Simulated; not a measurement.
# WBa2ZnO6, HSE06: a self-consistent calculation at fixed positions

Program: an electronic-structure code (development build), plane waves with its own PAW datasets. The cell is strained, with displaced atoms. It was generated, and needn't be a real material.

## Input

Lengths are in Å, energies in eV and positions fractional. Keys for the starting density, mixing and convergence are left out.

```yaml
crystal:
  lattice:
    - [-0.026383, 3.962547, 4.113041]
    - [4.087571, -0.024801, 4.11146]
    - [4.020049, 3.893443, 0.042721]
  atoms:
    - { symbol: W, position: [0.010055, 0.996301, 0.998942] }
    - { symbol: Ba, position: [0.254619, 0.250588, 0.234792] }
    - { symbol: Ba, position: [0.743315, 0.755726, 0.752102] }
    - { symbol: Zn, position: [0.514916, 0.495441, 0.507974] }
    - { symbol: O, position: [0.776082, 0.219933, 0.237507] }
    - { symbol: O, position: [0.224922, 0.777592, 0.227437] }
    - { symbol: O, position: [0.23075, 0.772457, 0.780824] }
    - { symbol: O, position: [0.789309, 0.213657, 0.777601] }
    - { symbol: O, position: [0.221681, 0.223069, 0.778504] }
    - { symbol: O, position: [0.772335, 0.771839, 0.235262] }
kpoints:
  mp_grid: { grid: [2, 2, 2], shift: [0, 0, 0] }
magnetization:
  spin_polarized: false
scf:
  occupations: { method: fermi_dirac, width: 0.01 }
hamiltonian:
  pseudopotentials: { kind: paw }
  xc: hse06
basis:
  ecutwfc: 420
```

## Result

The hybrid ran on the mesh above. Its free energy and density were then corrected to a 4×4×4 mesh, by adding the change that a PBE run showed between the two meshes.

- Free energy: -29024.4465 eV per cell, -2902.4447 eV per atom (its zero depends on the PAW datasets)
- Valence electrons: 82
- k-points at the start of the run: 8
- Spin: not polarised

Electrons near each atom are the smooth valence density's integral over a sphere (radii in Å: W 1.40, Ba 1.40, Zn 1.40, O 0.95). The spheres may overlap, only waves up to 11 Å⁻¹ are summed, and the values aren't ionic charges.

| Atom | Electrons |
|---|---|
| W 1 | 15.03 |
| Ba 2 | 7.40 |
| Ba 3 | 7.40 |
| Zn 4 | 11.11 |
| O 5 | 5.82 |
| O 6 | 5.92 |
| O 7 | 5.88 |
| O 8 | 5.94 |
| O 9 | 5.88 |
| O 10 | 5.82 |

Long-wave Fourier components of the smooth valence density, as its integral over the cell times exp(-iG·r), in electrons:

| h k l | d, Å | Re | Im |
|---|---|---|---|
| 1 0 0 | 4.693 | 5.19 | 0.25 |
| 0 1 0 | 4.689 | 5.97 | 0.08 |
| 1 1 1 | 4.650 | 5.09 | 0.62 |
| 0 0 1 | 4.585 | 5.36 | 0.34 |
| 1 1 0 | 4.090 | 19.1 | -1.36 |
| 0 1 1 | 4.066 | 19.1 | 0.02 |
| 1 0 1 | 3.939 | 19.2 | -2.85 |
| 1 2 1 | 2.899 | 13.4 | -0.58 |
| 1 0 -1 | 2.869 | 13.0 | -2.16 |
| 1 -1 0 | 2.863 | 13.4 | -0.43 |
| 2 1 1 | 2.853 | 13.1 | -2.27 |
| 0 1 -1 | 2.822 | 12.9 | 0.23 |
| 1 1 2 | 2.797 | 12.6 | -0.20 |
| 0 2 1 | 2.467 | -2.68 | 0.34 |

This state isn't known to be the ground state.
